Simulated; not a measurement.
# Au4Gd4, PBE: a self-consistent calculation at fixed positions

Program: an electronic-structure code (development build), plane waves with its own PAW datasets. The cell is a known structure type with other elements put in, then strained and with its atoms displaced. It was generated, and needn't be a real material.

## Input

Lengths are in Å, energies in eV and positions fractional. Keys for the starting density, mixing and convergence are left out.

```yaml
crystal:
  lattice:
    - [7.777284, 0.263977, 0.234846]
    - [0.156584, 4.603534, 0.049213]
    - [0.18173, 0.064201, 6.060774]
  atoms:
    - { symbol: Au, position: [0.013172, 0.222141, 0.650852] }
    - { symbol: Au, position: [0.449566, 0.746783, 0.129779] }
    - { symbol: Au, position: [0.531982, 0.261068, 0.86401] }
    - { symbol: Au, position: [0.995807, 0.744844, 0.376819] }
    - { symbol: Gd, position: [0.195555, 0.273867, 0.150318] }
    - { symbol: Gd, position: [0.324917, 0.707438, 0.61953] }
    - { symbol: Gd, position: [0.672256, 0.286729, 0.377285] }
    - { symbol: Gd, position: [0.828063, 0.759192, 0.869245] }
kpoints:
  mp_grid: { grid: [3, 4, 3], shift: [0.0, 0.0, 0.0] }
magnetization:
  spin_polarized: false
scf:
  occupations: { method: fermi_dirac }
  lower_state_search: "off"
hamiltonian:
  pseudopotentials: { kind: paw }
  xc: pbe
basis:
  ecutwfc: 420
```

## Result

- Free energy: -89904.3495 eV per cell, -11238.0437 eV per atom (its zero depends on the PAW datasets)
- Energy extrapolated to zero smearing: -89902.5670 eV per cell
- Valence electrons: 148
- k-points at the start of the run: 19
- Spin: not polarised

Electrons near each atom are the smooth valence density's integral over a sphere (radii in Å: Au 1.40, Gd 1.40). The spheres may overlap, only waves up to 11 Å⁻¹ are summed, and the values aren't ionic charges.

| Atom | Electrons |
|---|---|
| Au 1 | 17.88 |
| Au 2 | 17.89 |
| Au 3 | 17.88 |
| Au 4 | 17.88 |
| Gd 5 | 15.83 |
| Gd 6 | 15.81 |
| Gd 7 | 15.78 |
| Gd 8 | 15.80 |

Long-wave Fourier components of the smooth valence density, as the integral over the cell of the density times exp(-iG·r), in electrons:

| h k l | d, Å | Re | Im |
|---|---|---|---|
| 1 0 0 | 7.754 | -0.73 | -4.10 |
| 0 0 1 | 6.052 | -2.05 | 0.93 |
| 1 0 1 | 4.913 | -31.2 | 2.40 |
| 1 0 -1 | 4.639 | -16.3 | -2.13 |
| 0 1 0 | 4.595 | -7.29 | 0.27 |
| 1 1 0 | 4.074 | 10.6 | 5.30 |
| 2 0 0 | 3.877 | 21.1 | 3.53 |
| 1 -1 0 | 3.842 | 1.29 | -0.12 |
| 0 1 1 | 3.692 | 7.66 | 3.13 |
| 0 1 -1 | 3.628 | -3.80 | -3.84 |
| 1 1 1 | 3.456 | -26.4 | 3.45 |
| 2 0 1 | 3.356 | -16.1 | 10.1 |
| 1 1 -1 | 3.308 | -22.9 | -2.38 |
| 1 -1 1 | 3.264 | 16.5 | 5.42 |

This state isn't known to be the ground state. Spin polarisation was switched off, and a magnetic state may lie much lower.
